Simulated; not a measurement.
# YbNi2Ge2, revPBE: a self-consistent calculation at fixed positions

Program: an electronic-structure code (development build), plane waves with its own PAW datasets. The cell is a slab in vacuum. It was generated, and needn't be a real material.

## Input

Lengths are in Å, energies in eV and positions fractional. Keys for the starting density, mixing and convergence are left out.

```yaml
crystal:
  lattice:
    - [5.816836, 0.0, 0.0]
    - [-1.406209, -3.710769, 0.0]
    - [0.0, 0.0, 19.58023935]
  atoms:
    - { symbol: Yb, position: [0.788261, 0.938507, 0.56588886], spin: 1.0 }
    - { symbol: Ni, position: [0.452005, 0.762994, 0.43411114], spin: 2.0 }
    - { symbol: Ni, position: [0.328544, 0.152544, 0.54016081], spin: 2.0 }
    - { symbol: Ge, position: [0.11966, 0.612541, 0.49364156] }
    - { symbol: Ge, position: [0.668586, 0.357607, 0.45584587] }
kpoints:
  mp_grid: { grid: [4, 5, 1], shift: [0.5, 0.5, 0.0] }
magnetization:
  spin_polarized: true
scf:
  occupations: { method: fermi_dirac, width: 0.1266 }
hamiltonian:
  pseudopotentials: { kind: paw }
  xc: revpbe
efield:
  axis: 3
  dipole_correction: true
basis:
  ecutwfc: 420
```

## Result

- Free energy: -34087.1230 eV per cell, -6817.4246 eV per atom (its zero depends on the PAW datasets)
- Energy extrapolated to zero smearing: -34086.9588 eV per cell
- Valence electrons: 88
- k-points at the start of the run: 10
- Spin: collinear, with every site's spin moment under 0.01 μB

Electrons near each atom are the smooth valence density's integral over a sphere (radii in Å: Yb 1.40, Ni 1.38, Ge 1.40). The spheres may overlap, only waves up to 11 Å⁻¹ are summed, and the values aren't ionic charges.

| Atom | Electrons |
|---|---|
| Yb 1 | 22.00 |
| Ni 2 | 17.68 |
| Ni 3 | 17.51 |
| Ge 4 | 13.22 |
| Ge 5 | 13.06 |

Long-wave Fourier components of the smooth valence density, as the integral over the cell of the density times exp(-iG·r), in electrons:

| h k l | d, Å | Re | Im |
|---|---|---|---|
| 0 0 1 | 19.580 | -82.5 | 2.42 |
| 0 0 2 | 9.790 | 67.4 | -4.28 |
| 0 0 3 | 6.527 | -46.1 | 5.28 |
| 1 0 0 | 5.439 | -15.5 | 3.09 |
| 1 0 1 | 5.241 | 10.4 | 5.66 |
| 1 0 -1 | 5.241 | 17.7 | -9.34 |
| 0 0 4 | 4.895 | 22.7 | -5.37 |
| 1 0 2 | 4.755 | -3.94 | -14.9 |
| 1 0 -2 | 4.755 | -16.0 | 11.8 |
| 1 0 3 | 4.178 | -2.06 | 22.6 |
| 1 0 -3 | 4.178 | 10.4 | -10.1 |
| 0 0 5 | 3.916 | -1.33 | 4.73 |
| 1 -1 0 | 3.745 | -2.97 | 5.72 |
| 0 1 0 | 3.711 | 11.8 | 8.06 |

This state isn't known to be the ground state.
